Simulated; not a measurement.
# PrS, a composed functional: a self-consistent calculation at fixed positions

Program: an electronic-structure code (development build), plane waves with its own PAW datasets. The cell matches entry 1538167 of the Crystallography Open Database, at 0.991 times its volume per atom.

## Input

Lengths are in Å, energies in eV and positions fractional. Keys for the starting density, mixing and convergence are left out.

```yaml
crystal:
  lattice:
    - [0.0, 2.857942, 2.857942]
    - [2.857942, 0.0, 2.857942]
    - [2.857942, 2.857942, 0.0]
  atoms:
    - { symbol: Pr, position: [0.0, 0.0, 0.0] }
    - { symbol: S, position: [0.5, 0.5, 0.5] }
kpoints:
  mp_grid: { grid: [5, 5, 5], shift: [0.0, 0.0, 0.0] }
magnetization:
  spin_polarized: false
scf:
  occupations: { method: fermi_dirac }
  lower_state_search: standard
hamiltonian:
  pseudopotentials: { kind: paw }
  xc: { exchange: r2scan, correlation: pbesol }
basis:
  ecutwfc: 500
```

## Result

- Free energy: -7871.2128 eV per cell, -3935.6064 eV per atom (its zero depends on the PAW datasets)
- Energy extrapolated to zero smearing: -7871.0739 eV per cell
- Valence electrons: 19
- k-points at the start of the run: 63 (the crystal's symmetry wasn't imposed)
- Spin: not polarised

Electrons near each atom are the smooth valence density's integral over a sphere (radii in Å: Pr 1.40, S 1.32). The spheres may overlap, only waves up to 11 Å⁻¹ are summed, and the values aren't ionic charges.

| Atom | Electrons |
|---|---|
| Pr 1 | 10.45 |
| S 2 | 5.54 |

Long-wave Fourier components of the smooth valence density, as its integral over the cell times exp(-iG·r), in electrons:

| h k l | d, Å | Re | Im |
|---|---|---|---|
| 0 1 0 | 3.300 | 3.24 | 0.00 |
| 1 0 0 | 3.300 | 3.23 | 0.00 |
| 0 0 1 | 3.300 | 3.23 | 0.00 |
| 1 1 1 | 3.300 | 3.23 | 0.00 |
| 0 1 1 | 2.858 | 7.66 | 0.00 |
| 1 0 1 | 2.858 | 7.66 | 0.00 |
| 1 1 0 | 2.858 | 7.66 | 0.00 |
| 1 -1 0 | 2.021 | 3.33 | 0.00 |
| 0 1 -1 | 2.021 | 3.33 | 0.00 |
| 1 0 -1 | 2.021 | 3.34 | 0.00 |
| 1 2 1 | 2.021 | 3.33 | 0.00 |
| 2 1 1 | 2.021 | 3.34 | 0.00 |
| 1 1 2 | 2.021 | 3.34 | 0.00 |
| 0 1 2 | 1.723 | 1.16 | 0.00 |

This state isn't known to be the ground state.
